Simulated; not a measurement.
# Cd2Ge2Li4S8, PBE: a self-consistent calculation at fixed positions

Program: an electronic-structure code (development build), plane waves with its own PAW datasets. The cell matches entry 4302973 of the Crystallography Open Database, at 1.008 times its volume per atom.

## Input

Lengths are in Å, energies in eV and positions fractional. Keys for the starting density, mixing and convergence are left out.

```yaml
crystal:
  lattice:
    - [7.758799, 0.0, 0.0]
    - [0.0, 6.868744, 0.0]
    - [0.0, 0.0, 6.386414]
  atoms:
    - { symbol: Cd, position: [0.0, 0.85255, 0.37172] }
    - { symbol: Cd, position: [0.5, 0.14745, 0.87172] }
    - { symbol: Ge, position: [0.5, 0.82613, 0.37507] }
    - { symbol: Ge, position: [0.0, 0.17387, 0.87507] }
    - { symbol: Li, position: [0.7546, 0.6689, 0.877] }
    - { symbol: Li, position: [0.7454, 0.3311, 0.377] }
    - { symbol: Li, position: [0.2454, 0.6689, 0.877] }
    - { symbol: Li, position: [0.2546, 0.3311, 0.377] }
    - { symbol: S, position: [0.0, 0.86589, 0.77174] }
    - { symbol: S, position: [0.5, 0.13411, 0.27174] }
    - { symbol: S, position: [0.72929, 0.66872, 0.25376] }
    - { symbol: S, position: [0.77071, 0.33128, 0.75376] }
    - { symbol: S, position: [0.27071, 0.66872, 0.25376] }
    - { symbol: S, position: [0.22929, 0.33128, 0.75376] }
    - { symbol: S, position: [0.5, 0.80719, 0.72108] }
    - { symbol: S, position: [0.0, 0.19281, 0.22108] }
kpoints:
  mp_grid: { grid: [3, 3, 3], shift: [0.5, 0.0, 0.0] }
magnetization:
  spin_polarized: false
scf:
  occupations: { method: fermi_dirac }
  lower_state_search: "off"
hamiltonian:
  pseudopotentials: { kind: paw }
  xc: pbe
basis:
  ecutwfc: 420
```

## Result

- Free energy: -33147.9770 eV per cell, -2071.7486 eV per atom (its zero depends on the PAW datasets)
- Energy extrapolated to zero smearing: -33147.9770 eV per cell
- Valence electrons: 128
- k-points at the start of the run: 8
- Spin: not polarised

Electrons near each atom are the smooth valence density's integral over a sphere (radii in Å: Cd 1.40, Ge 1.40, Li 1.40, S 1.32). The spheres may overlap, only waves up to 11 Å⁻¹ are summed, and the values aren't ionic charges.

| Atom | Electrons |
|---|---|
| Cd 1 | 18.72 |
| Cd 2 | 18.72 |
| Ge 3 | 13.38 |
| Ge 4 | 13.38 |
| Li 5 | 2.87 |
| Li 6 | 2.87 |
| Li 7 | 2.87 |
| Li 8 | 2.87 |
| S 9 | 5.41 |
| S 10 | 5.41 |
| S 11 | 5.40 |
| S 12 | 5.40 |
| S 13 | 5.40 |
| S 14 | 5.40 |
| S 15 | 5.42 |
| S 16 | 5.42 |

Long-wave Fourier components of the smooth valence density, as its integral over the cell times exp(-iG·r), in electrons:

| h k l | d, Å | Re | Im |
|---|---|---|---|
| 0 1 0 | 6.869 | 29.0 | 0.00 |
| 1 1 0 | 5.143 | 0.00 | 2.60 |
| 1 -1 0 | 5.143 | 0.00 | -2.60 |
| 1 0 1 | 4.931 | -3.67 | -5.17 |
| 1 0 -1 | 4.931 | -3.67 | 5.17 |
| 0 1 1 | 4.677 | 28.7 | -28.1 |
| 0 1 -1 | 4.677 | -28.7 | -28.1 |
| 1 1 1 | 4.006 | -4.78 | -5.14 |
| 1 1 -1 | 4.006 | -4.78 | 5.14 |
| 1 -1 1 | 4.006 | -4.78 | -5.14 |
| 1 -1 -1 | 4.006 | -4.78 | 5.14 |
| 2 0 0 | 3.879 | 44.2 | 0.00 |
| 0 2 0 | 3.434 | -36.6 | 0.00 |
| 2 1 0 | 3.378 | 43.1 | 0.00 |

This state isn't known to be the ground state.
